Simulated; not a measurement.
# OsS2Cr, PBE: a self-consistent calculation at fixed positions

Program: an electronic-structure code (development build), plane waves with its own PAW datasets. The cell is a known structure type with other elements put in, at an estimated volume. It was generated, and needn't be a real material.

## Input

Lengths are in Å, energies in eV and positions fractional. Keys for the starting density, mixing and convergence are left out.

```yaml
crystal:
  lattice:
    - [4.132125, 0.0, 0.0]
    - [0.0, 4.132125, 0.0]
    - [0.0, 0.0, 4.05314]
  atoms:
    - { symbol: Os, position: [0.5, 0.5, 0.0] }
    - { symbol: S, position: [0.0, 0.5, 0.5] }
    - { symbol: S, position: [0.5, 0.0, 0.5] }
    - { symbol: Cr, position: [0.0, 0.0, 0.0] }
kpoints:
  mp_grid: { grid: [4, 4, 5], shift: [0.5, 0.5, 0.5] }
magnetization:
  spin_polarized: false
scf:
  occupations: { method: fermi_dirac, width: 0.0326 }
  lower_state_search: "off"
hamiltonian:
  pseudopotentials: { kind: paw }
  xc: pbe
basis:
  ecutwfc: 420
```

## Result

- Free energy: -16561.4493 eV per cell, -4140.3623 eV per atom (its zero depends on the PAW datasets)
- Energy extrapolated to zero smearing: -16561.4335 eV per cell
- Valence electrons: 42
- k-points at the start of the run: 9
- Spin: not polarised

Electrons near each atom are the smooth valence density's integral over a sphere (radii in Å: Os 1.40, S 1.32, Cr 1.40). The spheres may overlap, only waves up to 11 Å⁻¹ are summed, and the values aren't ionic charges.

| Atom | Electrons |
|---|---|
| Os 1 | 14.39 |
| S 2 | 5.09 |
| S 3 | 5.09 |
| Cr 4 | 12.87 |

Long-wave Fourier components of the smooth valence density, as its integral over the cell times exp(-iG·r), in electrons:

| h k l | d, Å | Re | Im |
|---|---|---|---|
| 0 1 0 | 4.132 | -0.62 | 0.00 |
| 1 0 0 | 4.132 | -0.62 | 0.00 |
| 0 0 1 | 4.053 | 15.0 | 0.00 |
| 1 1 0 | 2.922 | 13.1 | 0.00 |
| 1 -1 0 | 2.922 | 13.1 | 0.00 |
| 0 1 1 | 2.893 | 0.37 | 0.00 |
| 0 1 -1 | 2.893 | 0.37 | 0.00 |
| 1 0 1 | 2.893 | 0.37 | 0.00 |
| 1 0 -1 | 2.893 | 0.37 | 0.00 |
| 1 1 1 | 2.370 | 17.5 | 0.00 |
| 1 1 -1 | 2.370 | 17.5 | 0.00 |
| 1 -1 1 | 2.370 | 17.5 | 0.00 |
| 1 -1 -1 | 2.370 | 17.5 | 0.00 |
| 0 2 0 | 2.066 | 14.0 | 0.00 |

This state isn't known to be the ground state.
